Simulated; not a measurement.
# SeRb2Cl6, a composed functional: a self-consistent calculation at fixed positions

Program: an electronic-structure code (development build), plane waves with its own PAW datasets. The cell is a slab in vacuum. It was generated, and needn't be a real material.

## Input

Lengths are in Å, energies in eV and positions fractional. Keys for the starting density, mixing and convergence are left out.

```yaml
crystal:
  lattice:
    - [7.169668, 0.0, 0.0]
    - [3.585335, 6.209688, 0.0]
    - [0.0, 0.0, 20.28441266]
  atoms:
    - { symbol: Se, position: [0.179311, 0.168782, 0.51123671] }
    - { symbol: Rb, position: [0.477625, 0.509696, 0.55986932] }
    - { symbol: Rb, position: [0.835212, 0.861528, 0.41904097] }
    - { symbol: Cl, position: [0.493317, 0.95654, 0.57470175] }
    - { symbol: Cl, position: [0.332407, 0.315121, 0.43400744] }
    - { symbol: Cl, position: [0.841377, 0.32257, 0.42029477] }
    - { symbol: Cl, position: [0.97423, 0.024286, 0.57270145] }
    - { symbol: Cl, position: [0.966985, 0.510394, 0.58095903] }
    - { symbol: Cl, position: [0.303949, 0.891302, 0.42348561] }
kpoints:
  mp_grid: { grid: [3, 3, 1], shift: [0.0, 0.0, 0.0] }
magnetization:
  spin_polarized: false
scf:
  occupations: { method: fermi_dirac }
  lower_state_search: "off"
hamiltonian:
  pseudopotentials: { kind: paw }
  xc: { exchange: { rpw86: 0.2, b88: 0.8 }, correlation: lda }
efield:
  axis: 3
  dipole_correction: true
basis:
  ecutwfc: 420
```

## Result

- Free energy: -18809.8874 eV per cell, -2089.9875 eV per atom (its zero depends on the PAW datasets)
- Energy extrapolated to zero smearing: -18809.8873 eV per cell
- Valence electrons: 76
- k-points at the start of the run: 5
- Spin: not polarised

Electrons near each atom are the smooth valence density's integral over a sphere (radii in Å: Se 1.40, Rb 1.40, Cl 1.28). The spheres may overlap, only waves up to 11 Å⁻¹ are summed, and the values aren't ionic charges.

| Atom | Electrons |
|---|---|
| Se 1 | 14.61 |
| Rb 2 | 7.44 |
| Rb 3 | 7.43 |
| Cl 4 | 6.17 |
| Cl 5 | 6.19 |
| Cl 6 | 6.15 |
| Cl 7 | 6.16 |
| Cl 8 | 6.14 |
| Cl 9 | 6.17 |

Long-wave Fourier components of the smooth valence density, as the integral over the cell of the density times exp(-iG·r), in electrons:

| h k l | d, Å | Re | Im |
|---|---|---|---|
| 0 0 1 | 20.284 | -68.5 | 0.31 |
| 0 0 2 | 10.142 | 48.6 | -1.03 |
| 0 0 3 | 6.761 | -23.2 | 2.34 |
| 0 1 0 | 6.210 | 9.66 | -12.6 |
| 1 1 0 | 6.210 | -7.44 | -13.1 |
| 1 0 0 | 6.209 | 6.94 | -11.5 |
| 0 1 1 | 5.938 | -9.30 | 10.7 |
| 0 1 -1 | 5.938 | -8.66 | 14.4 |
| 1 1 1 | 5.938 | 8.90 | 11.9 |
| 1 1 -1 | 5.938 | 5.30 | 13.3 |
| 1 0 1 | 5.937 | -5.22 | 11.3 |
| 1 0 -1 | 5.937 | -7.22 | 12.2 |
| 0 1 2 | 5.296 | 7.65 | -9.32 |
| 0 1 -2 | 5.296 | 6.76 | -15.3 |

This state isn't known to be the ground state.
